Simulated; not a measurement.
# Eu2Si2SrKS8, PBE: a self-consistent calculation at fixed positions

Program: an electronic-structure code (development build), plane waves with its own PAW datasets. The cell is a crystal's, with a point defect. It was generated, and needn't be a real material.

## Input

Lengths are in Å, energies in eV and positions fractional. Keys for the starting density, mixing and convergence are left out.

```yaml
crystal:
  lattice:
    - [6.091767, -0.0783, -0.054017]
    - [-0.080201, 6.528277, 0.179806]
    - [-2.554985, 0.254725, 9.037628]
  atoms:
    - { symbol: Eu, position: [0.239047, 0.193954, 0.451067] }
    - { symbol: Eu, position: [0.760956, 0.720902, 0.56248] }
    - { symbol: Si, position: [0.726726, 0.211454, 0.306194] }
    - { symbol: Si, position: [0.282113, 0.678658, 0.666204] }
    - { symbol: Sr, position: [0.222936, 0.22035, 0.917969] }
    - { symbol: K, position: [0.841837, 0.651839, 0.09174] }
    - { symbol: S, position: [0.495362, 0.937188, 0.702423] }
    - { symbol: S, position: [0.494896, 0.437431, 0.281986] }
    - { symbol: S, position: [0.507877, 0.477335, 0.722393] }
    - { symbol: S, position: [0.519797, 0.897959, 0.269113] }
    - { symbol: S, position: [0.928153, 0.218164, 0.173222] }
    - { symbol: S, position: [0.058212, 0.6468, 0.834744] }
    - { symbol: S, position: [0.103286, 0.637846, 0.442458] }
    - { symbol: S, position: [0.954295, 0.122709, 0.589377] }
kpoints:
  mp_grid: { grid: [3, 3, 2], shift: [0.5, 0.5, 0.5] }
magnetization:
  spin_polarized: false
scf:
  occupations: { method: fermi_dirac }
  lower_state_search: "off"
hamiltonian:
  pseudopotentials: { kind: paw }
  xc: pbe
basis:
  ecutwfc: 420
```

## Result

- Free energy: -31106.3410 eV per cell, -2221.8815 eV per atom (its zero depends on the PAW datasets)
- Energy extrapolated to zero smearing: -31105.4954 eV per cell
- Valence electrons: 109
- k-points at the start of the run: 9
- Spin: not polarised

Electrons near each atom are the smooth valence density's integral over a sphere (radii in Å: Eu 1.40, Si 1.40, Sr 1.40, K 1.40, S 1.32). The spheres may overlap, only waves up to 11 Å⁻¹ are summed, and the values aren't ionic charges.

| Atom | Electrons |
|---|---|
| Eu 1 | 14.82 |
| Eu 2 | 14.78 |
| Si 3 | 3.98 |
| Si 4 | 4.51 |
| Sr 5 | 7.90 |
| K 6 | 7.84 |
| S 7 | 5.49 |
| S 8 | 5.47 |
| S 9 | 5.68 |
| S 10 | 5.25 |
| S 11 | 5.57 |
| S 12 | 5.36 |
| S 13 | 5.48 |
| S 14 | 5.38 |

Long-wave Fourier components of the smooth valence density, as its integral over the cell times exp(-iG·r), in electrons:

| h k l | d, Å | Re | Im |
|---|---|---|---|
| 0 0 1 | 9.005 | -26.6 | 1.55 |
| 0 1 0 | 6.520 | -3.81 | 0.70 |
| 1 0 0 | 5.847 | 4.27 | -1.92 |
| 1 0 -1 | 5.684 | -0.66 | 1.46 |
| 0 1 1 | 5.417 | -16.5 | -4.42 |
| 0 1 -1 | 5.156 | 5.57 | -1.44 |
| 0 0 2 | 4.503 | 7.34 | -4.61 |
| 1 -1 -1 | 4.377 | -13.7 | -4.78 |
| 1 0 1 | 4.376 | 6.09 | 0.88 |
| 1 -1 0 | 4.375 | 23.7 | -4.57 |
| 1 1 0 | 4.332 | -27.2 | -6.49 |
| 1 1 -1 | 4.198 | 10.4 | 3.65 |
| 1 0 -2 | 4.177 | -9.52 | -2.83 |
| 0 1 2 | 3.798 | 18.7 | -0.13 |

This state isn't known to be the ground state.
